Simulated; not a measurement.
# Fe2O10P2, r2SCAN +U: a self-consistent calculation at fixed positions

Program: an electronic-structure code (development build), plane waves with its own PAW datasets. The cell is a known structure type with other elements put in, at an estimated volume. It was generated, and needn't be a real material.

## Input

Lengths are in Å, energies in eV and positions fractional. Keys for the starting density, mixing and convergence are left out.

```yaml
crystal:
  lattice:
    - [6.25801778, 0.0, 0.0]
    - [0.0, 6.25801778, 0.0]
    - [0.0, 0.0, 4.0172173]
  atoms:
    - { symbol: Fe, position: [0.25, 0.25, 0.7818] }
    - { symbol: Fe, position: [0.75, 0.75, 0.2182] }
    - { symbol: O, position: [0.25, 0.25, 0.2058] }
    - { symbol: O, position: [0.75, 0.75, 0.7942] }
    - { symbol: P, position: [0.25, 0.75, 0.5] }
    - { symbol: P, position: [0.75, 0.25, 0.5] }
    - { symbol: O, position: [0.7694, 0.4443, 0.2866] }
    - { symbol: O, position: [0.0557, 0.7694, 0.2866] }
    - { symbol: O, position: [0.7306, 0.0557, 0.2866] }
    - { symbol: O, position: [0.4443, 0.7306, 0.2866] }
    - { symbol: O, position: [0.2306, 0.5557, 0.7134] }
    - { symbol: O, position: [0.9443, 0.2306, 0.7134] }
    - { symbol: O, position: [0.2694, 0.9443, 0.7134] }
    - { symbol: O, position: [0.5557, 0.2694, 0.7134] }
kpoints:
  mp_grid: { grid: [3, 3, 5], shift: [0.5, 0.5, 0.0] }
magnetization:
  spin_polarized: false
scf:
  occupations: { method: fermi_dirac, width: 0.0158 }
  lower_state_search: "off"
hamiltonian:
  pseudopotentials: { kind: paw }
  xc: r2scan
  hubbard:
    projectors: atomic
    sites: [{ species: Fe, l: d, u: 3.06, j: 0.8 }]
basis:
  ecutwfc: 500
```

## Result

- Free energy: -16163.6774 eV per cell, -1154.5484 eV per atom (its zero depends on the PAW datasets)
- Energy extrapolated to zero smearing: -16163.6728 eV per cell
- Valence electrons: 102
- k-points at the start of the run: 9
- Spin: not polarised

Electrons near each atom are the smooth valence density's integral over a sphere (radii in Å: Fe 1.40, O 0.95, P 1.39). The spheres may overlap, only waves up to 11 Å⁻¹ are summed, and the values aren't ionic charges.

| Atom | Electrons |
|---|---|
| Fe 1 | 16.61 |
| Fe 2 | 16.61 |
| O 3 | 5.48 |
| O 4 | 5.48 |
| P 5 | 10.68 |
| P 6 | 10.68 |
| O 7 | 5.92 |
| O 8 | 5.92 |
| O 9 | 5.92 |
| O 10 | 5.92 |
| O 11 | 5.92 |
| O 12 | 5.92 |
| O 13 | 5.92 |
| O 14 | 5.92 |

Eigenvalues of the Hubbard occupation matrices (for one spin):

- Fe 1 3d: 0.38 0.50 0.77 0.77 0.98
- Fe 2 3d: 0.38 0.50 0.77 0.77 0.98

Long-wave Fourier components of the smooth valence density, as its integral over the cell times exp(-iG·r), in electrons:

| h k l | d, Å | Re | Im |
|---|---|---|---|
| 1 1 0 | 4.425 | -16.7 | 0.00 |
| 1 -1 0 | 4.425 | 16.7 | 0.00 |
| 0 0 1 | 4.017 | -6.29 | 0.00 |
| 0 1 1 | 3.381 | 26.3 | 0.00 |
| 0 1 -1 | 3.381 | -26.3 | 0.00 |
| 1 0 1 | 3.381 | 26.3 | 0.00 |
| 1 0 -1 | 3.381 | -26.3 | 0.00 |
| 0 2 0 | 3.129 | -38.5 | 0.00 |
| 2 0 0 | 3.129 | -38.5 | 0.00 |
| 1 1 1 | 2.974 | -12.6 | 0.00 |
| 1 1 -1 | 2.974 | -12.6 | 0.00 |
| 1 -1 1 | 2.974 | 12.6 | 0.00 |
| 1 -1 -1 | 2.974 | 12.6 | 0.00 |
| 0 2 1 | 2.469 | -3.60 | 0.00 |

This state isn't known to be the ground state.
